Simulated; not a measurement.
# CsZn4As3, PBE: a self-consistent calculation at fixed positions

Program: an electronic-structure code (development build), plane waves with its own PAW datasets. The cell is a known structure type with other elements put in, then strained and with its atoms displaced. It was generated, and needn't be a real material.

## Input

Lengths are in Å, energies in eV and positions fractional. Keys for the starting density, mixing and convergence are left out.

```yaml
crystal:
  lattice:
    - [4.285391, -0.02524, -0.02315]
    - [-0.02524, 4.380653, 0.07262]
    - [-0.057466, 0.18027, 10.75391]
  atoms:
    - { symbol: Cs, position: [0.950433, 0.009585, 0.505517] }
    - { symbol: Zn, position: [0.98231, 0.488324, 0.157199] }
    - { symbol: Zn, position: [0.51741, 0.987674, 0.16243] }
    - { symbol: Zn, position: [0.991696, 0.535356, 0.831996] }
    - { symbol: Zn, position: [0.510303, 0.990259, 0.85081] }
    - { symbol: As, position: [0.479175, 0.495728, 0.304853] }
    - { symbol: As, position: [0.510184, 0.474465, 0.704809] }
    - { symbol: As, position: [0.018321, 0.011423, 0.004695] }
kpoints:
  mp_grid: { grid: [4, 4, 2], shift: [0.5, 0.5, 0.0] }
magnetization:
  spin_polarized: false
scf:
  occupations: { method: fermi_dirac }
  lower_state_search: "off"
hamiltonian:
  pseudopotentials: { kind: paw }
  xc: pbe
basis:
  ecutwfc: 420
```

## Result

- Free energy: -33517.3905 eV per cell, -4189.6738 eV per atom (its zero depends on the PAW datasets)
- Energy extrapolated to zero smearing: -33517.3895 eV per cell
- Valence electrons: 102
- k-points at the start of the run: 16
- Spin: not polarised

Electrons near each atom are the smooth valence density's integral over a sphere (radii in Å: Cs 1.40, Zn 1.40, As 1.40). The spheres may overlap, only waves up to 11 Å⁻¹ are summed, and the values aren't ionic charges.

| Atom | Electrons |
|---|---|
| Cs 1 | 6.70 |
| Zn 2 | 11.06 |
| Zn 3 | 11.06 |
| Zn 4 | 11.09 |
| Zn 5 | 11.06 |
| As 6 | 13.96 |
| As 7 | 14.02 |
| As 8 | 14.00 |

Long-wave Fourier components of the smooth valence density, as its integral over the cell times exp(-iG·r), in electrons:

| h k l | d, Å | Re | Im |
|---|---|---|---|
| 0 0 1 | 10.749 | 22.4 | -0.02 |
| 0 0 2 | 5.375 | -19.5 | 0.11 |
| 0 1 0 | 4.379 | -6.90 | -0.65 |
| 1 0 0 | 4.285 | -7.43 | 2.67 |
| 0 1 1 | 4.103 | 14.5 | 0.63 |
| 0 1 -1 | 4.009 | 15.9 | 2.30 |
| 1 0 -1 | 3.995 | 15.3 | -1.03 |
| 1 0 1 | 3.966 | 12.4 | -0.44 |
| 0 0 3 | 3.583 | -10.8 | -1.83 |
| 0 1 2 | 3.451 | 30.6 | -1.29 |
| 1 0 -2 | 3.368 | 28.1 | 2.14 |
| 0 1 -2 | 3.341 | 35.8 | 0.18 |
| 1 0 2 | 3.333 | 32.0 | -3.83 |
| 1 -1 0 | 3.080 | -0.18 | -0.51 |

This state isn't known to be the ground state.
